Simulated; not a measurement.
# Co2Sn2, PBE: a self-consistent calculation at fixed positions

Program: an electronic-structure code (development build), plane waves with its own PAW datasets. The cell is a known structure type with other elements put in, then strained and with its atoms displaced. It was generated, and needn't be a real material.

## Input

Lengths are in Å, energies in eV and positions fractional. Keys for the starting density, mixing and convergence are left out.

```yaml
crystal:
  lattice:
    - [4.356748, 0.037338, -0.0265]
    - [0.037338, 4.367697, -0.018917]
    - [-0.022679, -0.01619, 3.787586]
  atoms:
    - { symbol: Co, position: [0.401115, 0.536638, 0.996009] }
    - { symbol: Sn, position: [0.96925, 0.489438, 0.517604] }
    - { symbol: Sn, position: [0.523633, 0.96365, 0.477827] }
    - { symbol: Co, position: [0.992017, 0.929814, 0.007563] }
kpoints:
  mp_grid: { grid: [4, 4, 5], shift: [0.5, 0.0, 0.5] }
magnetization:
  spin_polarized: false
scf:
  occupations: { method: fermi_dirac }
  lower_state_search: "off"
hamiltonian:
  pseudopotentials: { kind: paw }
  xc: pbe
basis:
  ecutwfc: 420
```

## Result

- Free energy: -22299.0120 eV per cell, -5574.7530 eV per atom (its zero depends on the PAW datasets)
- Energy extrapolated to zero smearing: -22298.9161 eV per cell
- Valence electrons: 62
- k-points at the start of the run: 40
- Spin: not polarised

Electrons near each atom are the smooth valence density's integral over a sphere (radii in Å: Co 1.39, Sn 1.40). The spheres may overlap, only waves up to 11 Å⁻¹ are summed, and the values aren't ionic charges.

| Atom | Electrons |
|---|---|
| Co 1 | 16.53 |
| Sn 2 | 12.36 |
| Sn 3 | 12.30 |
| Co 4 | 16.52 |

Long-wave Fourier components of the smooth valence density, as its integral over the cell times exp(-iG·r), in electrons:

| h k l | d, Å | Re | Im |
|---|---|---|---|
| 0 1 0 | 4.367 | -1.27 | 11.3 |
| 1 0 0 | 4.356 | 2.65 | -4.24 |
| 0 0 1 | 3.787 | 8.74 | -0.59 |
| 1 1 0 | 3.111 | 6.72 | 8.18 |
| 1 -1 0 | 3.058 | 4.23 | 6.77 |
| 1 0 -1 | 2.875 | 2.11 | -10.3 |
| 0 1 -1 | 2.873 | -1.15 | 9.66 |
| 0 1 1 | 2.849 | -0.17 | 4.12 |
| 1 0 1 | 2.841 | 2.52 | -8.10 |
| 1 1 -1 | 2.421 | 32.5 | 11.7 |
| 1 1 1 | 2.387 | 32.6 | 11.5 |
| 1 -1 -1 | 2.382 | 29.6 | 2.72 |
| 1 -1 1 | 2.376 | 29.5 | 2.36 |
| 0 2 0 | 2.183 | 26.7 | 6.71 |

This state isn't known to be the ground state.
